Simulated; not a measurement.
# V4Co4Si4, PBE: a self-consistent calculation at fixed positions

Program: an electronic-structure code (development build), plane waves with its own PAW datasets. The cell is strained, with displaced atoms. It was generated, and needn't be a real material.

## Input

Lengths are in Å, energies in eV and positions fractional. Keys for the starting density, mixing and convergence are left out.

```yaml
crystal:
  lattice:
    - [5.771286, 0.003312, 0.01706]
    - [0.002, 3.42895, 0.01384]
    - [0.019645, 0.026385, 6.750893]
  atoms:
    - { symbol: V, position: [0.030247, 0.252699, 0.82429] }
    - { symbol: V, position: [0.474541, 0.746395, 0.319213] }
    - { symbol: V, position: [0.521093, 0.250119, 0.677901] }
    - { symbol: V, position: [0.974068, 0.730371, 0.183238] }
    - { symbol: Co, position: [0.140268, 0.248087, 0.432617] }
    - { symbol: Co, position: [0.355986, 0.750787, 0.943103] }
    - { symbol: Co, position: [0.641521, 0.259645, 0.053854] }
    - { symbol: Co, position: [0.866734, 0.751814, 0.560258] }
    - { symbol: Si, position: [0.267773, 0.240345, 0.118565] }
    - { symbol: Si, position: [0.229547, 0.776825, 0.624998] }
    - { symbol: Si, position: [0.768752, 0.262911, 0.373372] }
    - { symbol: Si, position: [0.722958, 0.741883, 0.86603] }
kpoints:
  mp_grid: { grid: [3, 5, 3], shift: [0.5, 0.5, 0.0] }
magnetization:
  spin_polarized: false
scf:
  occupations: { method: fermi_dirac }
  lower_state_search: "off"
hamiltonian:
  pseudopotentials: { kind: paw }
  xc: pbe
basis:
  ecutwfc: 420
```

## Result

- Free energy: -34703.6747 eV per cell, -2891.9729 eV per atom (its zero depends on the PAW datasets)
- Energy extrapolated to zero smearing: -34703.5635 eV per cell
- Valence electrons: 136
- k-points at the start of the run: 23
- Spin: not polarised

Electrons near each atom are the smooth valence density's integral over a sphere (radii in Å: V 1.40, Co 1.39, Si 1.40). The spheres may overlap, only waves up to 11 Å⁻¹ are summed, and the values aren't ionic charges.

| Atom | Electrons |
|---|---|
| V 1 | 12.62 |
| V 2 | 12.60 |
| V 3 | 12.65 |
| V 4 | 12.63 |
| Co 5 | 17.67 |
| Co 6 | 17.75 |
| Co 7 | 17.64 |
| Co 8 | 17.68 |
| Si 9 | 4.67 |
| Si 10 | 4.59 |
| Si 11 | 4.53 |
| Si 12 | 4.59 |

Long-wave Fourier components of the smooth valence density, as the integral over the cell of the density times exp(-iG·r), in electrons:

| h k l | d, Å | Re | Im |
|---|---|---|---|
| 0 0 1 | 6.751 | 0.59 | -0.51 |
| 1 0 0 | 5.771 | 0.69 | -1.23 |
| 1 0 1 | 4.399 | -18.4 | -0.75 |
| 1 0 -1 | 4.374 | -17.8 | 0.49 |
| 0 1 0 | 3.429 | -1.79 | -0.08 |
| 0 0 2 | 3.375 | 16.3 | 1.55 |
| 0 1 1 | 3.067 | 7.06 | 0.79 |
| 0 1 -1 | 3.047 | -9.90 | -2.02 |
| 1 1 0 | 2.949 | -0.21 | -0.68 |
| 1 -1 0 | 2.946 | -0.40 | -1.72 |
| 1 0 2 | 2.921 | 25.4 | 1.15 |
| 1 0 -2 | 2.906 | -26.6 | -0.19 |
| 2 0 0 | 2.886 | 17.7 | -0.06 |
| 1 1 1 | 2.712 | 28.1 | -0.64 |

This state isn't known to be the ground state. Spin polarisation was switched off, and a magnetic state may lie much lower.
